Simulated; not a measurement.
# TlBiS2, r2SCAN: a self-consistent calculation at fixed positions

Program: an electronic-structure code (development build), plane waves with its own PAW datasets. The cell is strained, with displaced atoms. It was generated, and needn't be a real material.

## Input

Lengths are in Å, energies in eV and positions fractional. Keys for the starting density, mixing and convergence are left out.

```yaml
crystal:
  lattice:
    - [2.073022, 3.433885, -0.044498]
    - [-1.964143, 3.371023, -0.074402]
    - [0.01683, -2.390251, 7.036291]
  atoms:
    - { symbol: Tl, position: [0.491855, 0.50067, 0.493068] }
    - { symbol: Bi, position: [0.017082, 0.012961, 0.009709] }
    - { symbol: S, position: [0.261557, 0.271236, 0.777671] }
    - { symbol: S, position: [0.724512, 0.752794, 0.197887] }
kpoints:
  mp_grid: { grid: [5, 5, 3], shift: [0.0, 0.5, 0.5] }
magnetization:
  spin_polarized: false
scf:
  occupations: { method: gaussian, width: 0.169 }
  lower_state_search: "off"
hamiltonian:
  pseudopotentials: { kind: paw }
  xc: r2scan
basis:
  ecutwfc: 500
```

## Result

- Free energy: -25682.7297 eV per cell, -6420.6824 eV per atom (its zero depends on the PAW datasets)
- Energy extrapolated to zero smearing: -25682.7297 eV per cell
- Valence electrons: 40
- k-points at the start of the run: 38
- Spin: not polarised

Electrons near each atom are the smooth valence density's integral over a sphere (radii in Å: Tl 1.40, Bi 1.40, S 1.32). The spheres may overlap, only waves up to 11 Å⁻¹ are summed, and the values aren't ionic charges.

| Atom | Electrons |
|---|---|
| Tl 1 | 11.22 |
| Bi 2 | 12.75 |
| S 3 | 5.32 |
| S 4 | 5.43 |

Long-wave Fourier components of the smooth valence density, as the integral over the cell of the density times exp(-iG·r), in electrons:

| h k l | d, Å | Re | Im |
|---|---|---|---|
| 0 0 1 | 6.993 | 4.18 | -1.04 |
| 0 0 2 | 3.496 | 11.2 | -1.26 |
| 1 0 0 | 3.469 | 0.21 | -1.38 |
| 1 1 -1 | 3.375 | 0.43 | -1.09 |
| 0 1 0 | 3.361 | 0.59 | -0.64 |
| 1 0 -1 | 3.341 | 10.2 | -0.15 |
| 0 1 -1 | 3.284 | 10.2 | 0.37 |
| 1 1 0 | 3.201 | 9.83 | -1.03 |
| 1 0 1 | 2.917 | 19.0 | -0.02 |
| 1 1 -2 | 2.900 | 18.9 | -1.67 |
| 0 1 1 | 2.826 | 18.4 | -0.77 |
| 1 0 -2 | 2.703 | -0.80 | 0.51 |
| 0 1 -2 | 2.693 | -0.96 | 1.28 |
| 1 1 1 | 2.597 | -1.02 | -2.25 |

This state isn't known to be the ground state.
